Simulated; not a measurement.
# KCd4P3Zn, r2SCAN: a self-consistent calculation at fixed positions

Program: an electronic-structure code (development build), plane waves with its own PAW datasets. The cell is a crystal's, with a point defect. It was generated, and needn't be a real material.

## Input

Lengths are in Å, energies in eV and positions fractional. Keys for the starting density, mixing and convergence are left out.

```yaml
crystal:
  lattice:
    - [4.532472, 0.000585, -0.014635]
    - [-2.265729, 3.948514, -0.000446]
    - [-2.305715, 1.291691, 12.328431]
  atoms:
    - { symbol: K, position: [0.545606, 0.483428, 0.505545] }
    - { symbol: Cd, position: [0.1443, 0.973537, 0.267608] }
    - { symbol: Cd, position: [0.852179, 0.089609, 0.723242] }
    - { symbol: Cd, position: [0.341012, 0.71525, 0.913403] }
    - { symbol: Cd, position: [0.70134, 0.250946, 0.103263] }
    - { symbol: P, position: [0.234205, 0.827247, 0.668713] }
    - { symbol: P, position: [0.677664, 0.17587, 0.304805] }
    - { symbol: P, position: [0.99174, 0.002954, 0.982985] }
    - { symbol: Zn, position: [0.278586, 0.57124, 0.20728] }
kpoints:
  mp_grid: { grid: [5, 5, 2], shift: [0.0, 0.5, 0.5] }
magnetization:
  spin_polarized: false
scf:
  occupations: { method: gaussian, width: 0.1183 }
  lower_state_search: "off"
hamiltonian:
  pseudopotentials: { kind: paw }
  xc: r2scan
basis:
  ecutwfc: 500
```

## Result

- Free energy: -40216.3370 eV per cell, -4468.4819 eV per atom (its zero depends on the PAW datasets)
- Energy extrapolated to zero smearing: -40216.3339 eV per cell
- Valence electrons: 116
- k-points at the start of the run: 25
- Spin: not polarised

Electrons near each atom are the smooth valence density's integral over a sphere (radii in Å: K 1.40, Cd 1.40, P 1.39, Zn 1.40). The spheres may overlap, only waves up to 11 Å⁻¹ are summed, and the values aren't ionic charges.

| Atom | Electrons |
|---|---|
| K 1 | 7.84 |
| Cd 2 | 19.14 |
| Cd 3 | 18.68 |
| Cd 4 | 18.60 |
| Cd 5 | 18.75 |
| P 6 | 4.36 |
| P 7 | 4.82 |
| P 8 | 4.29 |
| Zn 9 | 11.41 |

Long-wave Fourier components of the smooth valence density, as its integral over the cell times exp(-iG·r), in electrons:

| h k l | d, Å | Re | Im |
|---|---|---|---|
| 0 0 1 | 12.323 | 22.0 | -12.6 |
| 0 0 2 | 6.162 | -24.4 | -9.59 |
| 0 0 3 | 4.108 | 1.17 | 11.9 |
| 0 1 0 | 3.928 | 15.7 | -2.67 |
| 1 -1 -1 | 3.910 | 3.45 | 9.68 |
| 1 0 0 | 3.906 | 0.08 | -5.92 |
| 0 1 1 | 3.859 | -8.36 | 7.37 |
| 1 0 -1 | 3.851 | 7.98 | -4.87 |
| 1 -1 0 | 3.842 | -16.2 | 13.6 |
| 0 1 -1 | 3.636 | 5.04 | -1.36 |
| 1 -1 -2 | 3.622 | -0.92 | -13.7 |
| 1 0 1 | 3.608 | -18.0 | -2.47 |
| 1 0 -2 | 3.482 | -45.9 | 10.1 |
| 0 1 2 | 3.478 | -49.8 | 5.53 |

This state isn't known to be the ground state.
